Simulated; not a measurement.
# LaTi2Ni2, r2SCAN: a self-consistent calculation at fixed positions

Program: an electronic-structure code (development build), plane waves with its own PAW datasets. The cell is a known structure type with other elements put in, at an estimated volume. It was generated, and needn't be a real material.

## Input

Lengths are in Å, energies in eV and positions fractional. Keys for the starting density, mixing and convergence are left out.

```yaml
crystal:
  lattice:
    - [0.0, 4.039935, 0.0]
    - [4.039935, 0.0, 0.0]
    - [2.019967, 2.019967, -5.067514]
  atoms:
    - { symbol: La, position: [0.0, 0.0, 0.0] }
    - { symbol: Ti, position: [0.38, 0.38, 0.24] }
    - { symbol: Ti, position: [0.62, 0.62, 0.76] }
    - { symbol: Ni, position: [0.75, 0.25, 0.5] }
    - { symbol: Ni, position: [0.25, 0.75, 0.5] }
kpoints:
  mp_grid: { grid: [5, 5, 4], shift: [0.0, 0.0, 0.5] }
magnetization:
  spin_polarized: false
scf:
  occupations: { method: cold, width: 0.0274 }
  lower_state_search: "off"
hamiltonian:
  pseudopotentials: { kind: paw }
  xc: r2scan
basis:
  ecutwfc: 500
```

## Result

- Free energy: -22963.0514 eV per cell, -4592.6103 eV per atom (its zero depends on the PAW datasets)
- Energy extrapolated to zero smearing: -22963.0513 eV per cell
- Valence electrons: 71
- k-points at the start of the run: 30
- Spin: not polarised

Electrons near each atom are the smooth valence density's integral over a sphere (radii in Å: La 1.40, Ti 1.40, Ni 1.38). The spheres may overlap, only waves up to 11 Å⁻¹ are summed, and the values aren't ionic charges.

| Atom | Electrons |
|---|---|
| La 1 | 8.43 |
| Ti 2 | 11.26 |
| Ti 3 | 11.26 |
| Ni 4 | 17.86 |
| Ni 5 | 17.86 |

Long-wave Fourier components of the smooth valence density, as its integral over the cell times exp(-iG·r), in electrons:

| h k l | d, Å | Re | Im |
|---|---|---|---|
| 0 0 1 | 5.067 | -23.7 | 0.00 |
| 0 1 0 | 3.753 | -6.88 | 0.00 |
| 0 1 1 | 3.753 | -6.88 | 0.00 |
| 1 0 0 | 3.753 | -6.88 | 0.00 |
| 1 0 1 | 3.753 | -6.88 | 0.00 |
| 1 1 1 | 2.857 | -8.96 | 0.00 |
| 1 -1 0 | 2.857 | -8.96 | 0.00 |
| 0 1 2 | 2.592 | 11.1 | 0.00 |
| 0 1 -1 | 2.592 | 11.1 | 0.00 |
| 1 0 2 | 2.592 | 11.1 | 0.00 |
| 1 0 -1 | 2.592 | 11.1 | 0.00 |
| 0 0 2 | 2.534 | 15.5 | 0.00 |
| 1 1 0 | 2.489 | 28.0 | 0.00 |
| 1 -1 1 | 2.489 | 28.0 | 0.00 |

This state isn't known to be the ground state.
